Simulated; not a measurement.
# CaS, a composed functional: a self-consistent calculation at fixed positions

Program: an electronic-structure code (development build), plane waves with its own PAW datasets. The cell is a known structure type with other elements put in, at an estimated volume. It was generated, and needn't be a real material.

## Input

Lengths are in Å, energies in eV and positions fractional. Keys for the starting density, mixing and convergence are left out.

```yaml
crystal:
  lattice:
    - [0.0, 2.869872, 2.869872]
    - [2.869872, 0.0, 2.869872]
    - [2.869872, 2.869872, 0.0]
  atoms:
    - { symbol: Ca, position: [0.0, 0.0, 0.0] }
    - { symbol: S, position: [0.5, 0.5, 0.5] }
kpoints:
  mp_grid: { grid: [5, 5, 5], shift: [0.0, 0.0, 0.0] }
magnetization:
  spin_polarized: false
scf:
  occupations: { method: gaussian, width: 0.0597 }
  lower_state_search: "off"
hamiltonian:
  pseudopotentials: { kind: paw }
  xc: { exchange: r2scan, correlation: pbe }
basis:
  ecutwfc: 500
```

## Result

- Free energy: -2732.6791 eV per cell, -1366.3395 eV per atom (its zero depends on the PAW datasets)
- Energy extrapolated to zero smearing: -2732.6791 eV per cell
- Valence electrons: 16
- k-points at the start of the run: 10
- Spin: not polarised

Electrons near each atom are the smooth valence density's integral over a sphere (radii in Å: Ca 1.40, S 1.32). The spheres may overlap, only waves up to 11 Å⁻¹ are summed, and the values aren't ionic charges.

| Atom | Electrons |
|---|---|
| Ca 1 | 8.39 |
| S 2 | 5.44 |

Long-wave Fourier components of the smooth valence density, as its integral over the cell times exp(-iG·r), in electrons:

| h k l | d, Å | Re | Im |
|---|---|---|---|
| 0 1 0 | 3.314 | 2.85 | 0.00 |
| 1 0 0 | 3.314 | 2.85 | 0.00 |
| 1 1 1 | 3.314 | 2.85 | 0.00 |
| 0 0 1 | 3.314 | 2.85 | 0.00 |
| 0 1 1 | 2.870 | 7.90 | 0.00 |
| 1 0 1 | 2.870 | 7.90 | 0.00 |
| 1 1 0 | 2.870 | 7.90 | 0.00 |
| 1 1 2 | 2.029 | 4.45 | 0.00 |
| 1 2 1 | 2.029 | 4.45 | 0.00 |
| 1 -1 0 | 2.029 | 4.45 | 0.00 |
| 2 1 1 | 2.029 | 4.45 | 0.00 |
| 0 1 -1 | 2.029 | 4.45 | 0.00 |
| 1 0 -1 | 2.029 | 4.45 | 0.00 |
| 0 2 1 | 1.731 | 2.59 | 0.00 |

This state isn't known to be the ground state.
